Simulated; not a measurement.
# Ga4Cl8H4, r2SCAN: a self-consistent calculation at fixed positions

Program: an electronic-structure code (development build), plane waves with its own PAW datasets. The cell is disordered. It was generated, and needn't be a real material.

## Input

Lengths are in Å, energies in eV and positions fractional. Keys for the starting density, mixing and convergence are left out.

```yaml
crystal:
  lattice:
    - [8.621915, -0.663599, 1.32087]
    - [0.478032, 7.153802, -0.161347]
    - [-0.371962, -0.291749, 6.63732]
  atoms:
    - { symbol: Ga, position: [0.640465, 0.702022, 0.336499] }
    - { symbol: Ga, position: [0.154278, 0.792592, 0.606227] }
    - { symbol: Ga, position: [0.425988, 0.085533, 0.434312] }
    - { symbol: Ga, position: [0.267064, 0.084758, 0.988067] }
    - { symbol: Cl, position: [0.408601, 0.485357, 0.643387] }
    - { symbol: Cl, position: [0.965948, 0.837088, 0.119043] }
    - { symbol: Cl, position: [0.669, 0.171364, 0.054351] }
    - { symbol: Cl, position: [0.805418, 0.324081, 0.442666] }
    - { symbol: Cl, position: [0.155345, 0.382436, 0.362587] }
    - { symbol: Cl, position: [0.540244, 0.791181, 0.905034] }
    - { symbol: Cl, position: [0.816564, 0.963011, 0.666719] }
    - { symbol: Cl, position: [0.106593, 0.469434, 0.922664] }
    - { symbol: H, position: [0.825759, 0.530577, 0.936304] }
    - { symbol: H, position: [0.543062, 0.448919, 0.947956] }
    - { symbol: H, position: [0.913952, 0.650821, 0.44804] }
    - { symbol: H, position: [0.420471, 0.360016, 0.177508] }
kpoints:
  mp_grid: { grid: [2, 3, 3], shift: [0.5, 0.5, 0.5] }
magnetization:
  spin_polarized: false
scf:
  occupations: { method: gaussian, width: 0.0926 }
  lower_state_search: "off"
hamiltonian:
  pseudopotentials: { kind: paw }
  xc: r2scan
basis:
  ecutwfc: 500
```

## Result

- Free energy: -23884.7323 eV per cell, -1492.7958 eV per atom (its zero depends on the PAW datasets)
- Energy extrapolated to zero smearing: -23884.7148 eV per cell
- Valence electrons: 112
- k-points at the start of the run: 9
- Spin: not polarised

Electrons near each atom are the smooth valence density's integral over a sphere (radii in Å: Ga 1.40, Cl 1.28, H 0.66). The spheres may overlap, only waves up to 11 Å⁻¹ are summed, and the values aren't ionic charges.

| Atom | Electrons |
|---|---|
| Ga 1 | 11.38 |
| Ga 2 | 11.36 |
| Ga 3 | 11.38 |
| Ga 4 | 11.37 |
| Cl 5 | 6.06 |
| Cl 6 | 6.03 |
| Cl 7 | 5.96 |
| Cl 8 | 5.97 |
| Cl 9 | 5.99 |
| Cl 10 | 6.05 |
| Cl 11 | 6.00 |
| Cl 12 | 5.99 |
| H 13 | 0.33 |
| H 14 | 0.35 |
| H 15 | 0.37 |
| H 16 | 0.42 |

Long-wave Fourier components of the smooth valence density, as its integral over the cell times exp(-iG·r), in electrons:

| h k l | d, Å | Re | Im |
|---|---|---|---|
| 1 0 0 | 8.705 | -8.34 | -9.22 |
| 0 1 0 | 7.154 | 11.2 | 6.30 |
| 0 0 1 | 6.606 | -8.88 | -3.62 |
| 1 -1 0 | 5.545 | 1.09 | -7.86 |
| 1 0 1 | 5.530 | 15.0 | 2.89 |
| 1 1 0 | 5.509 | -12.6 | 0.97 |
| 1 0 -1 | 5.030 | -6.62 | -7.92 |
| 0 1 -1 | 5.029 | 11.6 | -7.21 |
| 0 1 1 | 4.695 | -0.15 | -4.62 |
| 1 -1 1 | 4.512 | 1.47 | -4.19 |
| 2 0 0 | 4.352 | -8.19 | -10.5 |
| 1 1 1 | 4.250 | -14.4 | 12.3 |
| 1 1 -1 | 4.212 | 2.93 | -19.0 |
| 1 -1 -1 | 4.023 | 8.22 | 6.35 |

This state isn't known to be the ground state.
